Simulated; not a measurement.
# Cs4P6, PBE: a self-consistent calculation at fixed positions

Program: an electronic-structure code (development build), plane waves with its own PAW datasets. The cell is strained, with displaced atoms. It was generated, and needn't be a real material.

## Input

Lengths are in Å, energies in eV and positions fractional. Keys for the starting density, mixing and convergence are left out.

```yaml
crystal:
  lattice:
    - [-5.018172, -0.012773, 4.745681]
    - [5.024275, 0.004426, 4.75213]
    - [0.015987, 7.538914, 4.742273]
  atoms:
    - { symbol: Cs, position: [0.751448, 0.2496, 0.502136] }
    - { symbol: Cs, position: [0.247605, 0.752078, 0.497376] }
    - { symbol: P, position: [0.116246, 0.124659, 0.138686] }
    - { symbol: P, position: [0.275259, 0.265944, 0.852861] }
    - { symbol: P, position: [0.883342, 0.874195, 0.857517] }
    - { symbol: P, position: [0.726622, 0.730887, 0.148637] }
    - { symbol: P, position: [0.85881, 0.858506, 0.287619] }
    - { symbol: P, position: [0.138906, 0.141828, 0.718191] }
    - { symbol: Cs, position: [0.717342, 0.289886, 0.997112] }
    - { symbol: Cs, position: [0.28495, 0.716544, 0.999777] }
kpoints:
  mp_grid: { grid: [3, 3, 3], shift: [0.5, 0.5, 0.0] }
magnetization:
  spin_polarized: false
scf:
  occupations: { method: fermi_dirac }
  lower_state_search: "off"
hamiltonian:
  pseudopotentials: { kind: paw }
  xc: pbe
basis:
  ecutwfc: 420
```

## Result

- Free energy: -27222.0452 eV per cell, -2722.2045 eV per atom (its zero depends on the PAW datasets)
- Energy extrapolated to zero smearing: -27222.0437 eV per cell
- Valence electrons: 66
- k-points at the start of the run: 14
- Spin: not polarised

Electrons near each atom are the smooth valence density's integral over a sphere (radii in Å: Cs 1.40, P 1.39). The spheres may overlap, only waves up to 11 Å⁻¹ are summed, and the values aren't ionic charges.

| Atom | Electrons |
|---|---|
| Cs 1 | 6.69 |
| Cs 2 | 6.69 |
| P 3 | 4.77 |
| P 4 | 4.73 |
| P 5 | 4.73 |
| P 6 | 4.67 |
| P 7 | 4.75 |
| P 8 | 4.79 |
| Cs 9 | 6.70 |
| Cs 10 | 6.70 |

Long-wave Fourier components of the smooth valence density, as its integral over the cell times exp(-iG·r), in electrons:

| h k l | d, Å | Re | Im |
|---|---|---|---|
| 0 0 1 | 7.543 | 8.89 | 0.18 |
| 0 1 1 | 6.281 | 7.26 | -0.03 |
| 1 0 0 | 6.280 | 7.28 | 0.07 |
| 0 1 0 | 6.276 | 6.95 | 0.07 |
| 1 0 1 | 6.263 | 6.95 | -0.12 |
| 1 -1 0 | 5.021 | -1.03 | -0.30 |
| 1 1 1 | 4.749 | -3.82 | -0.35 |
| 1 -1 -1 | 4.186 | 6.38 | -0.07 |
| 1 -1 1 | 4.173 | 7.21 | -0.13 |
| 1 0 -1 | 4.070 | -6.62 | -0.16 |
| 0 1 2 | 4.067 | -6.72 | 0.07 |
| 0 1 -1 | 4.063 | -7.03 | -0.15 |
| 1 0 2 | 4.056 | -6.05 | -0.08 |
| 1 1 0 | 4.022 | 12.1 | -0.32 |

This state isn't known to be the ground state.
